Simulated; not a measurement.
# HfGe6Fe6, PBE: a self-consistent calculation at fixed positions

Program: an electronic-structure code (development build), plane waves with its own PAW datasets. The cell is a slab in vacuum. It was generated, and needn't be a real material.

## Input

Lengths are in Å, energies in eV and positions fractional. Keys for the starting density, mixing and convergence are left out.

```yaml
crystal:
  lattice:
    - [7.805089, 0.0, 0.0]
    - [0.014755, 4.857795, 0.0]
    - [0.0, 0.0, 15.414483]
  atoms:
    - { symbol: Hf, position: [0.994829, 0.070924, 0.042665] }
    - { symbol: Ge, position: [0.501411, 0.587761, 0.139354] }
    - { symbol: Ge, position: [0.50079, 0.083761, 0.228208] }
    - { symbol: Ge, position: [0.999272, 0.578117, 0.140187] }
    - { symbol: Ge, position: [0.002866, 0.07654, 0.223514] }
    - { symbol: Ge, position: [0.341441, 0.089365, 0.042062] }
    - { symbol: Ge, position: [0.65494, 0.082766, 0.047746] }
    - { symbol: Fe, position: [0.250722, 0.838233, 0.181138] }
    - { symbol: Fe, position: [0.240631, 0.585486, 0.044253] }
    - { symbol: Fe, position: [0.24157, 0.327984, 0.179229] }
    - { symbol: Fe, position: [0.744533, 0.342319, 0.180668] }
    - { symbol: Fe, position: [0.743736, 0.579957, 0.049145] }
    - { symbol: Fe, position: [0.748957, 0.822664, 0.183682] }
kpoints:
  mp_grid: { grid: [3, 4, 1], shift: [0.5, 0.5, 0.0] }
magnetization:
  spin_polarized: false
scf:
  occupations: { method: fermi_dirac }
  lower_state_search: "off"
hamiltonian:
  pseudopotentials: { kind: paw }
  xc: pbe
basis:
  ecutwfc: 420
```

## Result

- Free energy: -68367.8328 eV per cell, -5259.0641 eV per atom (its zero depends on the PAW datasets)
- Energy extrapolated to zero smearing: -68367.5018 eV per cell
- Valence electrons: 206
- k-points at the start of the run: 6
- Spin: not polarised

Electrons near each atom are the smooth valence density's integral over a sphere (radii in Å: Hf 1.40, Ge 1.40, Fe 1.40). The spheres may overlap, only waves up to 11 Å⁻¹ are summed, and the values aren't ionic charges.

| Atom | Electrons |
|---|---|
| Hf 1 | 23.89 |
| Ge 2 | 13.46 |
| Ge 3 | 13.09 |
| Ge 4 | 13.57 |
| Ge 5 | 13.23 |
| Ge 6 | 13.17 |
| Ge 7 | 13.22 |
| Fe 8 | 16.17 |
| Fe 9 | 15.76 |
| Fe 10 | 16.19 |
| Fe 11 | 16.24 |
| Fe 12 | 15.88 |
| Fe 13 | 16.20 |

Long-wave Fourier components of the smooth valence density, as its integral over the cell times exp(-iG·r), in electrons:

| h k l | d, Å | Re | Im |
|---|---|---|---|
| 0 0 1 | 15.415 | 129 | -129 |
| 1 0 0 | 7.805 | 10.1 | 0.64 |
| 0 0 2 | 7.707 | -1.01 | -122 |
| 1 0 1 | 6.963 | 10.9 | -2.43 |
| 1 0 -1 | 6.963 | 8.74 | 2.64 |
| 1 0 2 | 5.484 | 9.48 | -6.02 |
| 1 0 -2 | 5.484 | 6.87 | 4.43 |
| 0 0 3 | 5.138 | -36.9 | -30.8 |
| 0 1 0 | 4.858 | 15.2 | -6.95 |
| 0 1 1 | 4.633 | 1.28 | -9.69 |
| 0 1 -1 | 4.633 | 8.26 | 5.98 |
| 1 0 3 | 4.292 | 6.30 | -7.29 |
| 1 0 -3 | 4.292 | 4.10 | 5.03 |
| 1 1 0 | 4.130 | 6.19 | -4.76 |

This state isn't known to be the ground state.
